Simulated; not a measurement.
# Ru4Ho2Si4, r2SCAN +U: a self-consistent calculation at fixed positions

Program: an electronic-structure code (development build), plane waves with its own PAW datasets. The cell is disordered. It was generated, and needn't be a real material.

## Input

Lengths are in Å, energies in eV and positions fractional. Keys for the starting density, mixing and convergence are left out.

```yaml
crystal:
  lattice:
    - [5.453597, 0.89982, -0.668588]
    - [0.502805, 5.625883, -0.249178]
    - [0.073185, -0.102691, 5.838747]
  atoms:
    - { symbol: Ru, position: [0.959894, 0.695028, 0.171964] }
    - { symbol: Ru, position: [0.911485, 0.088084, 0.936089] }
    - { symbol: Ru, position: [0.33595, 0.516402, 0.560066] }
    - { symbol: Ru, position: [0.750752, 0.18153, 0.491107] }
    - { symbol: Ho, position: [0.414534, 0.359779, 0.032311] }
    - { symbol: Ho, position: [0.443444, 0.868018, 0.273091] }
    - { symbol: Si, position: [0.000128, 0.412952, 0.732441] }
    - { symbol: Si, position: [0.778328, 0.788372, 0.653083] }
    - { symbol: Si, position: [0.084976, 0.285512, 0.317358] }
    - { symbol: Si, position: [0.231717, 0.995545, 0.671773] }
kpoints:
  mp_grid: { grid: [4, 4, 3], shift: [0.5, 0.0, 0.5] }
magnetization:
  spin_polarized: false
scf:
  occupations: { method: fermi_dirac }
hamiltonian:
  pseudopotentials: { kind: paw }
  xc: r2scan
  hubbard: { projectors: atomic, sites: [{ species: Ho, l: f, u_eff: 3.87 }] }
basis:
  ecutwfc: 500
```

## Result

- Free energy: -48771.0238 eV per cell, -4877.1024 eV per atom (its zero depends on the PAW datasets)
- Energy extrapolated to zero smearing: -48770.8451 eV per cell
- Valence electrons: 122
- k-points at the start of the run: 24
- Spin: not polarised

Electrons near each atom are the smooth valence density's integral over a sphere (radii in Å: Ru 1.40, Ho 1.40, Si 1.40). The spheres may overlap, only waves up to 11 Å⁻¹ are summed, and the values aren't ionic charges.

| Atom | Electrons |
|---|---|
| Ru 1 | 15.07 |
| Ru 2 | 15.32 |
| Ru 3 | 15.24 |
| Ru 4 | 15.33 |
| Ho 5 | 19.05 |
| Ho 6 | 19.13 |
| Si 7 | 4.01 |
| Si 8 | 3.54 |
| Si 9 | 3.85 |
| Si 10 | 3.48 |

Eigenvalues of the Hubbard occupation matrices (for one spin):

- Ho 5 4f: 0.02 0.19 1.00 1.00 1.00 1.00 1.00
- Ho 6 4f: 0.02 0.18 1.00 1.00 1.00 1.00 1.00

Long-wave Fourier components of the smooth valence density, as its integral over the cell times exp(-iG·r), in electrons:

| h k l | d, Å | Re | Im |
|---|---|---|---|
| 0 0 1 | 5.801 | 3.23 | -19.1 |
| 0 1 0 | 5.466 | 0.26 | -7.34 |
| 1 0 0 | 5.360 | -8.34 | -4.30 |
| 1 1 0 | 4.415 | 15.5 | 22.6 |
| 1 0 -1 | 4.146 | 11.7 | -12.2 |
| 0 1 -1 | 4.047 | -17.0 | 0.08 |
| 0 1 1 | 3.913 | 19.1 | -9.66 |
| 1 0 1 | 3.756 | 4.55 | 7.49 |
| 1 1 -1 | 3.713 | 0.43 | -6.64 |
| 1 -1 0 | 3.425 | 0.02 | 15.8 |
| 1 1 1 | 3.343 | -9.53 | 23.8 |
| 1 -1 -1 | 3.005 | 30.6 | -27.8 |
| 0 0 2 | 2.901 | 14.3 | -8.84 |
| 1 -1 1 | 2.897 | 13.2 | -0.64 |

This state isn't known to be the ground state.
